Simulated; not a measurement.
# Nd2Ag2O2, RPBE: a self-consistent calculation at fixed positions

Program: an electronic-structure code (development build), plane waves with its own PAW datasets. The cell is a known structure type with other elements put in, at an estimated volume. It was generated, and needn't be a real material.

## Input

Lengths are in Å, energies in eV and positions fractional. Keys for the starting density, mixing and convergence are left out.

```yaml
crystal:
  lattice:
    - [3.972223, 0.0, 0.0]
    - [0.0, 3.972223, 0.0]
    - [0.0, 0.0, 6.936065]
  atoms:
    - { symbol: Nd, position: [0.25, 0.25, 0.2013] }
    - { symbol: Nd, position: [0.75, 0.75, 0.7987] }
    - { symbol: Ag, position: [0.25, 0.25, 0.6355] }
    - { symbol: Ag, position: [0.75, 0.75, 0.3645] }
    - { symbol: O, position: [0.75, 0.25, 0.0] }
    - { symbol: O, position: [0.25, 0.75, 0.0] }
kpoints:
  mp_grid: { grid: [5, 5, 3], shift: [0.5, 0.5, 0.5] }
magnetization:
  spin_polarized: false
scf:
  occupations: { method: fermi_dirac }
  lower_state_search: "off"
hamiltonian:
  pseudopotentials: { kind: paw }
  xc: rpbe
basis:
  ecutwfc: 420
```

## Result

- Free energy: -31019.0236 eV per cell, -5169.8373 eV per atom (its zero depends on the PAW datasets)
- Energy extrapolated to zero smearing: -31018.4586 eV per cell
- Valence electrons: 78
- k-points at the start of the run: 12
- Spin: not polarised

Electrons near each atom are the smooth valence density's integral over a sphere (radii in Å: Nd 1.40, Ag 1.40, O 0.95). The spheres may overlap, only waves up to 11 Å⁻¹ are summed, and the values aren't ionic charges.

| Atom | Electrons |
|---|---|
| Nd 1 | 11.56 |
| Nd 2 | 11.56 |
| Ag 3 | 18.10 |
| Ag 4 | 18.10 |
| O 5 | 5.61 |
| O 6 | 5.61 |

Long-wave Fourier components of the smooth valence density, as its integral over the cell times exp(-iG·r), in electrons:

| h k l | d, Å | Re | Im |
|---|---|---|---|
| 0 0 1 | 6.936 | -4.45 | 0.00 |
| 0 0 2 | 3.468 | -6.37 | 0.00 |
| 0 1 1 | 3.447 | 6.19 | 0.00 |
| 0 1 -1 | 3.447 | -6.19 | 0.00 |
| 1 0 1 | 3.447 | 6.19 | 0.00 |
| 1 0 -1 | 3.447 | -6.19 | 0.00 |
| 1 1 0 | 2.809 | -27.3 | 0.00 |
| 1 -1 0 | 2.809 | 27.3 | 0.00 |
| 0 1 2 | 2.612 | -28.6 | 0.00 |
| 0 1 -2 | 2.612 | 28.6 | 0.00 |
| 1 0 2 | 2.612 | -28.6 | 0.00 |
| 1 0 -2 | 2.612 | 28.6 | 0.00 |
| 1 1 1 | 2.603 | 19.7 | 0.00 |
| 1 1 -1 | 2.603 | 19.7 | 0.00 |

This state isn't known to be the ground state.
